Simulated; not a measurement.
# WCu2S4, PBE: a self-consistent calculation at fixed positions

Program: an electronic-structure code (development build), plane waves with its own PAW datasets. The cell is strained, with displaced atoms. It was generated, and needn't be a real material.

## Input

Lengths are in Å, energies in eV and positions fractional. Keys for the starting density, mixing and convergence are left out.

```yaml
crystal:
  lattice:
    - [-0.011663, 5.608217, -0.009533]
    - [5.472216, -0.011663, 0.029614]
    - [2.702892, 2.807093, -5.037888]
  atoms:
    - { symbol: W, position: [0.977401, 0.017722, 0.972266] }
    - { symbol: Cu, position: [0.998235, 0.49752, 0.038907] }
    - { symbol: Cu, position: [0.521601, 0.997754, 0.994017] }
    - { symbol: S, position: [0.362625, 0.347919, 0.757219] }
    - { symbol: S, position: [0.65776, 0.15314, 0.218156] }
    - { symbol: S, position: [0.870255, 0.907534, 0.750001] }
    - { symbol: S, position: [0.148016, 0.648017, 0.258595] }
kpoints:
  mp_grid: { grid: [4, 4, 4], shift: [0.0, 0.5, 0.0] }
magnetization:
  spin_polarized: false
scf:
  occupations: { method: fermi_dirac }
  lower_state_search: "off"
hamiltonian:
  pseudopotentials: { kind: paw }
  xc: pbe
basis:
  ecutwfc: 420
```

## Result

- Free energy: -27244.8392 eV per cell, -3892.1199 eV per atom (its zero depends on the PAW datasets)
- Energy extrapolated to zero smearing: -27244.8377 eV per cell
- Valence electrons: 76
- k-points at the start of the run: 32
- Spin: not polarised

Electrons near each atom are the smooth valence density's integral over a sphere (radii in Å: W 1.40, Cu 1.40, S 1.32). The spheres may overlap, only waves up to 11 Å⁻¹ are summed, and the values aren't ionic charges.

| Atom | Electrons |
|---|---|
| W 1 | 13.00 |
| Cu 2 | 18.75 |
| Cu 3 | 19.12 |
| S 4 | 5.42 |
| S 5 | 5.61 |
| S 6 | 5.79 |
| S 7 | 5.29 |

Long-wave Fourier components of the smooth valence density, as its integral over the cell times exp(-iG·r), in electrons:

| h k l | d, Å | Re | Im |
|---|---|---|---|
| 0 0 1 | 5.048 | 45.0 | -1.57 |
| 1 0 1 | 4.910 | 9.17 | 1.67 |
| 1 0 0 | 4.895 | 11.1 | 3.96 |
| 0 1 0 | 4.833 | 11.4 | -2.44 |
| 0 1 1 | 4.789 | 12.6 | 5.59 |
| 1 -1 0 | 3.925 | -23.0 | 5.48 |
| 1 1 1 | 3.908 | -22.6 | 4.72 |
| 1 -1 1 | 3.114 | -22.7 | 19.5 |
| 1 1 0 | 3.098 | -20.2 | 12.2 |
| 1 -1 -1 | 3.083 | -21.2 | -10.8 |
| 1 1 2 | 3.082 | -22.0 | -0.57 |
| 1 0 2 | 2.890 | 5.33 | -1.62 |
| 1 0 -1 | 2.881 | 6.11 | 6.37 |
| 0 1 -1 | 2.880 | 6.81 | -7.35 |

This state isn't known to be the ground state.
